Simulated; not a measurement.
# Bi3La2TlAu2, a composed functional: a self-consistent calculation at fixed positions

Program: an electronic-structure code (development build), plane waves with its own PAW datasets. The cell is a crystal's, with a point defect. It was generated, and needn't be a real material.

## Input

Lengths are in Å, energies in eV and positions fractional. Keys for the starting density, mixing and convergence are left out.

```yaml
crystal:
  lattice:
    - [4.583213, -0.057526, 0.036665]
    - [-0.057526, 4.688625, 0.052852]
    - [0.078802, 0.113591, 9.984604]
  atoms:
    - { symbol: Bi, position: [0.246373, 0.239373, 0.821132] }
    - { symbol: Bi, position: [0.745979, 0.742241, 0.183212] }
    - { symbol: La, position: [0.760124, 0.75534, 0.763121] }
    - { symbol: La, position: [0.246642, 0.24859, 0.238367] }
    - { symbol: Tl, position: [0.739671, 0.248707, 0.502068] }
    - { symbol: Bi, position: [0.262531, 0.748681, 0.502563] }
    - { symbol: Au, position: [0.741164, 0.247988, 0.001789] }
    - { symbol: Au, position: [0.249662, 0.747733, 0.001524] }
kpoints:
  mp_grid: { grid: [4, 4, 2], shift: [0.5, 0.5, 0.5] }
magnetization:
  spin_polarized: false
scf:
  occupations: { method: cold, width: 0.0571 }
  lower_state_search: "off"
hamiltonian:
  pseudopotentials: { kind: paw }
  xc: { exchange: r2scan, correlation: pbe }
basis:
  ecutwfc: 500
```

## Result

- Free energy: -87540.8639 eV per cell, -10942.6080 eV per atom (its zero depends on the PAW datasets)
- Energy extrapolated to zero smearing: -87540.8645 eV per cell
- Valence electrons: 118
- k-points at the start of the run: 16
- Spin: not polarised

Electrons near each atom are the smooth valence density's integral over a sphere (radii in Å: Bi 1.40, La 1.40, Tl 1.40, Au 1.40). The spheres may overlap, only waves up to 11 Å⁻¹ are summed, and the values aren't ionic charges.

| Atom | Electrons |
|---|---|
| Bi 1 | 12.97 |
| Bi 2 | 12.96 |
| La 3 | 8.20 |
| La 4 | 8.20 |
| Tl 5 | 11.29 |
| Bi 6 | 12.90 |
| Au 7 | 17.90 |
| Au 8 | 17.91 |

Long-wave Fourier components of the smooth valence density, as its integral over the cell times exp(-iG·r), in electrons:

| h k l | d, Å | Re | Im |
|---|---|---|---|
| 0 0 1 | 9.982 | 23.3 | -0.16 |
| 0 0 2 | 4.991 | 24.0 | -0.76 |
| 0 1 0 | 4.687 | 0.46 | 1.54 |
| 1 0 0 | 4.582 | -1.77 | -1.53 |
| 0 1 1 | 4.280 | 6.77 | -0.36 |
| 0 1 -1 | 4.205 | -6.58 | -2.89 |
| 1 0 1 | 4.190 | 7.55 | 1.88 |
| 1 0 -1 | 4.138 | -6.22 | 0.45 |
| 0 1 2 | 3.456 | 12.0 | 1.64 |
| 1 0 2 | 3.403 | 9.77 | -1.09 |
| 0 1 -2 | 3.378 | -12.3 | -0.02 |
| 1 0 -2 | 3.348 | -14.1 | -1.89 |
| 0 0 3 | 3.327 | -10.0 | 0.65 |
| 1 -1 0 | 3.318 | -15.2 | -0.74 |

This state isn't known to be the ground state.
